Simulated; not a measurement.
# Zr2H2Cl2, PBE: a self-consistent calculation at fixed positions

Program: an electronic-structure code (development build), plane waves with its own PAW datasets. The cell is a known structure type with other elements put in, at an estimated volume. It was generated, and needn't be a real material.

## Input

Lengths are in Å, energies in eV and positions fractional. Keys for the starting density, mixing and convergence are left out.

```yaml
crystal:
  lattice:
    - [3.985704, 0.0, 0.0]
    - [0.0, 3.46764, 0.0]
    - [0.0, 0.0, 8.425561]
  atoms:
    - { symbol: Zr, position: [0.0, 0.5, 0.095] }
    - { symbol: Zr, position: [0.5, 0.0, 0.905] }
    - { symbol: H, position: [0.0, 0.0, 0.965] }
    - { symbol: H, position: [0.5, 0.5, 0.035] }
    - { symbol: Cl, position: [0.0, 0.0, 0.35] }
    - { symbol: Cl, position: [0.5, 0.5, 0.65] }
kpoints:
  mp_grid: { grid: [5, 5, 2], shift: [0.0, 0.5, 0.0] }
magnetization:
  spin_polarized: false
scf:
  occupations: { method: fermi_dirac, width: 0.0682 }
  lower_state_search: "off"
hamiltonian:
  pseudopotentials: { kind: paw }
  xc: pbe
basis:
  ecutwfc: 420
```

## Result

- Free energy: -10563.0330 eV per cell, -1760.5055 eV per atom (its zero depends on the PAW datasets)
- Energy extrapolated to zero smearing: -10563.0112 eV per cell
- Valence electrons: 40
- k-points at the start of the run: 18
- Spin: not polarised

Electrons near each atom are the smooth valence density's integral over a sphere (radii in Å: Zr 1.40, H 0.66, Cl 1.28). The spheres may overlap, only waves up to 11 Å⁻¹ are summed, and the values aren't ionic charges.

| Atom | Electrons |
|---|---|
| Zr 1 | 10.06 |
| Zr 2 | 10.06 |
| H 3 | 0.74 |
| H 4 | 0.74 |
| Cl 5 | 6.15 |
| Cl 6 | 6.15 |

Long-wave Fourier components of the smooth valence density, as its integral over the cell times exp(-iG·r), in electrons:

| h k l | d, Å | Re | Im |
|---|---|---|---|
| 0 0 1 | 8.426 | 12.0 | 0.00 |
| 0 0 2 | 4.213 | 4.56 | 0.00 |
| 1 0 1 | 3.603 | 0.00 | -14.6 |
| 1 0 -1 | 3.603 | 0.00 | 14.6 |
| 0 1 1 | 3.207 | 0.00 | 0.96 |
| 0 1 -1 | 3.207 | 0.00 | -0.96 |
| 1 0 2 | 2.895 | 0.00 | -3.72 |
| 1 0 -2 | 2.895 | 0.00 | 3.72 |
| 0 0 3 | 2.808 | 5.06 | 0.00 |
| 0 1 2 | 2.677 | 0.00 | 15.4 |
| 0 1 -2 | 2.677 | 0.00 | -15.4 |
| 1 1 0 | 2.616 | -3.20 | 0.00 |
| 1 -1 0 | 2.616 | -3.20 | 0.00 |
| 1 1 1 | 2.498 | -9.45 | 0.00 |

This state isn't known to be the ground state.
